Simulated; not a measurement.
# Pb2Ca7, PBE with spin-orbit coupling: a self-consistent calculation at fixed positions

Program: an electronic-structure code (development build), plane waves with its own PAW datasets. The cell is a known structure type with other elements put in, then strained and with its atoms displaced. It was generated, and needn't be a real material.

## Input

Lengths are in Å, energies in eV and positions fractional. Keys for the starting density, mixing and convergence are left out.

```yaml
crystal:
  lattice:
    - [5.729797, 0.066637, 0.016745]
    - [-2.807189, 5.020354, 0.003025]
    - [0.030273, 0.023794, 10.299815]
  atoms:
    - { symbol: Pb, position: [0.294385, 0.607834, 0.257381] }
    - { symbol: Pb, position: [0.74756, 0.375511, 0.705183] }
    - { symbol: Ca, position: [0.333818, 0.668302, 0.870601] }
    - { symbol: Ca, position: [0.62158, 0.286995, 0.100088] }
    - { symbol: Ca, position: [0.29277, 0.662188, 0.569208] }
    - { symbol: Ca, position: [0.563335, 0.319231, 0.443614] }
    - { symbol: Ca, position: [0.983346, 0.944073, 0.361688] }
    - { symbol: Ca, position: [0.955435, 0.011477, 0.67026] }
    - { symbol: Ca, position: [0.039779, 0.987562, 0.028837] }
kpoints:
  mp_grid: { grid: [4, 4, 2], shift: [0.0, 0.0, 0.0] }
magnetization:
  noncollinear: true
  spin_orbit: true
scf:
  occupations: { method: fermi_dirac }
hamiltonian:
  pseudopotentials: { kind: paw_fr }
  xc: pbe
basis:
  ecutwfc: 420
```

## Result

- Free energy: -36608.2307 eV per cell, -4067.5812 eV per atom (its zero depends on the PAW datasets)
- Energy extrapolated to zero smearing: -36608.0895 eV per cell
- Valence electrons: 98
- k-points at the start of the run: 20
- Spin: spinor wavefunctions, with every site's spin moment under 0.01 μB

Electrons near each atom are the smooth valence density's integral over a sphere (radii in Å: Pb 1.40, Ca 1.40). The spheres may overlap, only waves up to 11 Å⁻¹ are summed, and the values aren't ionic charges.

| Atom | Electrons |
|---|---|
| Pb 1 | 12.07 |
| Pb 2 | 12.20 |
| Ca 3 | 8.39 |
| Ca 4 | 8.39 |
| Ca 5 | 8.52 |
| Ca 6 | 8.54 |
| Ca 7 | 8.47 |
| Ca 8 | 8.51 |
| Ca 9 | 8.43 |

Long-wave Fourier components of the smooth valence density, as its integral over the cell times exp(-iG·r), in electrons:

| h k l | d, Å | Re | Im |
|---|---|---|---|
| 0 0 1 | 10.300 | -8.93 | 0.87 |
| 0 0 2 | 5.150 | -5.73 | -7.10 |
| 0 1 0 | 5.053 | -6.63 | 0.60 |
| 1 0 0 | 5.034 | 0.74 | -4.38 |
| 1 -1 0 | 4.935 | -2.64 | -1.56 |
| 0 1 1 | 4.544 | 6.62 | -1.15 |
| 1 0 1 | 4.535 | -9.85 | 1.88 |
| 0 1 -1 | 4.528 | 1.74 | 1.43 |
| 1 0 -1 | 4.509 | 10.4 | -6.20 |
| 1 -1 1 | 4.455 | -0.44 | -5.66 |
| 1 -1 -1 | 4.446 | 0.01 | 6.74 |
| 0 1 2 | 3.615 | -0.38 | -2.88 |
| 1 0 2 | 3.613 | 6.36 | -4.62 |
| 0 1 -2 | 3.599 | 19.1 | -3.11 |

This state isn't known to be the ground state.
